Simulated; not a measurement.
# Nb4Hf6Ga6, PBE: a self-consistent calculation at fixed positions

Program: an electronic-structure code (development build), plane waves with its own PAW datasets. The cell is strained, with displaced atoms. It was generated, and needn't be a real material.

## Input

Lengths are in Å, energies in eV and positions fractional. Keys for the starting density, mixing and convergence are left out.

```yaml
crystal:
  lattice:
    - [3.85965, 7.034795, 0.085246]
    - [-3.991927, 7.111164, -0.151914]
    - [0.163956, -0.02661, 5.354294]
  atoms:
    - { symbol: Nb, position: [0.357714, 0.304807, 0.978012] }
    - { symbol: Nb, position: [0.694163, 0.656988, 0.50949] }
    - { symbol: Nb, position: [0.702665, 0.661711, 0.983544] }
    - { symbol: Nb, position: [0.314662, 0.321922, 0.512652] }
    - { symbol: Hf, position: [0.263117, 0.759765, 0.264582] }
    - { symbol: Hf, position: [0.218527, 0.020659, 0.766379] }
    - { symbol: Hf, position: [0.997506, 0.248484, 0.267555] }
    - { symbol: Hf, position: [0.752238, 0.252404, 0.760239] }
    - { symbol: Hf, position: [0.745503, 0.017791, 0.239566] }
    - { symbol: Hf, position: [0.98875, 0.767683, 0.759462] }
    - { symbol: Ga, position: [0.595508, 0.39563, 0.215148] }
    - { symbol: Ga, position: [0.5825, 0.015683, 0.725464] }
    - { symbol: Ga, position: [0.009534, 0.617444, 0.261017] }
    - { symbol: Ga, position: [0.407422, 0.611752, 0.748084] }
    - { symbol: Ga, position: [0.378678, 0.001674, 0.275112] }
    - { symbol: Ga, position: [0.005155, 0.381991, 0.779863] }
kpoints:
  mp_grid: { grid: [3, 3, 4], shift: [0.0, 0.0, 0.0] }
magnetization:
  spin_polarized: false
scf:
  occupations: { method: fermi_dirac }
  lower_state_search: "off"
hamiltonian:
  pseudopotentials: { kind: paw }
  xc: pbe
basis:
  ecutwfc: 420
```

## Result

- Free energy: -135239.8446 eV per cell, -8452.4903 eV per atom (its zero depends on the PAW datasets)
- Energy extrapolated to zero smearing: -135239.6791 eV per cell
- Valence electrons: 286
- k-points at the start of the run: 19
- Spin: not polarised

Electrons near each atom are the smooth valence density's integral over a sphere (radii in Å: Nb 1.40, Hf 1.40, Ga 1.40). The spheres may overlap, only waves up to 11 Å⁻¹ are summed, and the values aren't ionic charges.

| Atom | Electrons |
|---|---|
| Nb 1 | 11.55 |
| Nb 2 | 11.44 |
| Nb 3 | 11.48 |
| Nb 4 | 11.54 |
| Hf 5 | 23.91 |
| Hf 6 | 23.99 |
| Hf 7 | 23.97 |
| Hf 8 | 23.97 |
| Hf 9 | 23.92 |
| Hf 10 | 23.88 |
| Ga 11 | 12.43 |
| Ga 12 | 12.58 |
| Ga 13 | 12.39 |
| Ga 14 | 12.29 |
| Ga 15 | 12.48 |
| Ga 16 | 12.69 |

Long-wave Fourier components of the smooth valence density, as its integral over the cell times exp(-iG·r), in electrons:

| h k l | d, Å | Re | Im |
|---|---|---|---|
| 1 1 0 | 7.072 | 12.7 | -4.84 |
| 0 1 0 | 6.912 | 17.7 | -8.65 |
| 1 0 0 | 6.803 | 16.0 | 1.55 |
| 0 0 1 | 5.347 | 2.08 | 4.15 |
| 0 1 -1 | 4.353 | -4.40 | -2.60 |
| 1 0 1 | 4.306 | -2.38 | 8.94 |
| 1 1 -1 | 4.283 | 4.07 | 6.01 |
| 1 1 1 | 4.247 | 4.22 | -0.26 |
| 0 1 1 | 4.115 | 1.64 | -4.42 |
| 1 0 -1 | 4.108 | 2.30 | 2.53 |
| 1 2 0 | 4.074 | -28.7 | 4.40 |
| 2 1 0 | 4.007 | -37.9 | -5.26 |
| 1 -1 0 | 3.920 | -25.4 | -7.34 |
| 2 2 0 | 3.536 | -22.3 | -5.74 |

This state isn't known to be the ground state.
